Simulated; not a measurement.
# Cd2C2S6, a composed functional: a self-consistent calculation at fixed positions

Program: an electronic-structure code (development build), plane waves with its own PAW datasets. The cell is a known structure type with other elements put in, at an estimated volume. It was generated, and needn't be a real material.

## Input

Lengths are in Å, energies in eV and positions fractional. Keys for the starting density, mixing and convergence are left out.

```yaml
crystal:
  lattice:
    - [2.989348, 5.1777, 0.0]
    - [-2.989348, 5.1777, 0.0]
    - [-2.989348, 1.725897, 6.240619]
  atoms:
    - { symbol: Cd, position: [0.3291, 0.3418, 0.9873] }
    - { symbol: Cd, position: [0.67128, 0.65744, 0.01394] }
    - { symbol: C, position: [0.0567, 0.8866, 0.17] }
    - { symbol: C, position: [0.9424, 0.1152, 0.8271] }
    - { symbol: S, position: [0.7651, 0.1362, 0.2603] }
    - { symbol: S, position: [0.0987, 0.5048, 0.2603] }
    - { symbol: S, position: [0.3965, 0.8384, 0.2603] }
    - { symbol: S, position: [0.2303, 0.8648, 0.7413] }
    - { symbol: S, position: [0.9049, 0.489, 0.7413] }
    - { symbol: S, position: [0.6061, 0.1636, 0.7413] }
kpoints:
  mp_grid: { grid: [2, 2, 2], shift: [0, 0, 0] }
magnetization:
  spin_polarized: false
scf:
  occupations: { method: fermi_dirac }
hamiltonian:
  pseudopotentials: { kind: paw }
  xc: { preset: r2scan0, exx: 0.382 }
basis:
  ecutwfc: 500
```

## Result

The hybrid ran on the mesh above. Its free energy and density were then corrected to a 4×4×3 mesh, by adding the change that an r2SCAN run showed between the two meshes.

- Free energy: -22466.2749 eV per cell, -2246.6275 eV per atom (its zero depends on the PAW datasets)
- Valence electrons: 84
- k-points at the start of the run: 8
- Spin: not polarised

Electrons near each atom are the smooth valence density's integral over a sphere (radii in Å: Cd 1.40, C 1.06, S 1.32). The spheres may overlap, only waves up to 11 Å⁻¹ are summed, and the values aren't ionic charges.

| Atom | Electrons |
|---|---|
| Cd 1 | 18.79 |
| Cd 2 | 18.78 |
| C 3 | 3.50 |
| C 4 | 3.56 |
| S 5 | 5.24 |
| S 6 | 5.26 |
| S 7 | 5.26 |
| S 8 | 5.27 |
| S 9 | 5.29 |
| S 10 | 5.29 |

Long-wave Fourier components of the smooth valence density, as its integral over the cell times exp(-iG·r), in electrons:

| h k l | d, Å | Re | Im |
|---|---|---|---|
| 0 0 1 | 6.241 | 37.1 | -0.09 |
| 0 1 1 | 4.990 | -9.02 | 0.04 |
| 1 0 0 | 4.990 | -9.06 | 0.03 |
| 1 1 0 | 4.990 | -9.07 | -0.02 |
| 0 1 0 | 4.531 | -12.0 | -0.27 |
| 1 0 -1 | 4.531 | -12.0 | -0.28 |
| 1 1 1 | 4.531 | -12.0 | 0.28 |
| 1 1 -1 | 3.472 | -12.2 | -0.24 |
| 0 1 2 | 3.472 | -12.2 | 0.25 |
| 1 0 1 | 3.472 | -12.3 | 0.24 |
| 0 0 2 | 3.120 | 8.78 | -0.10 |
| 0 1 -1 | 3.034 | -18.4 | -0.09 |
| 1 0 -2 | 3.034 | -18.4 | -0.09 |
| 1 1 2 | 3.034 | -18.4 | 0.09 |

This state isn't known to be the ground state.
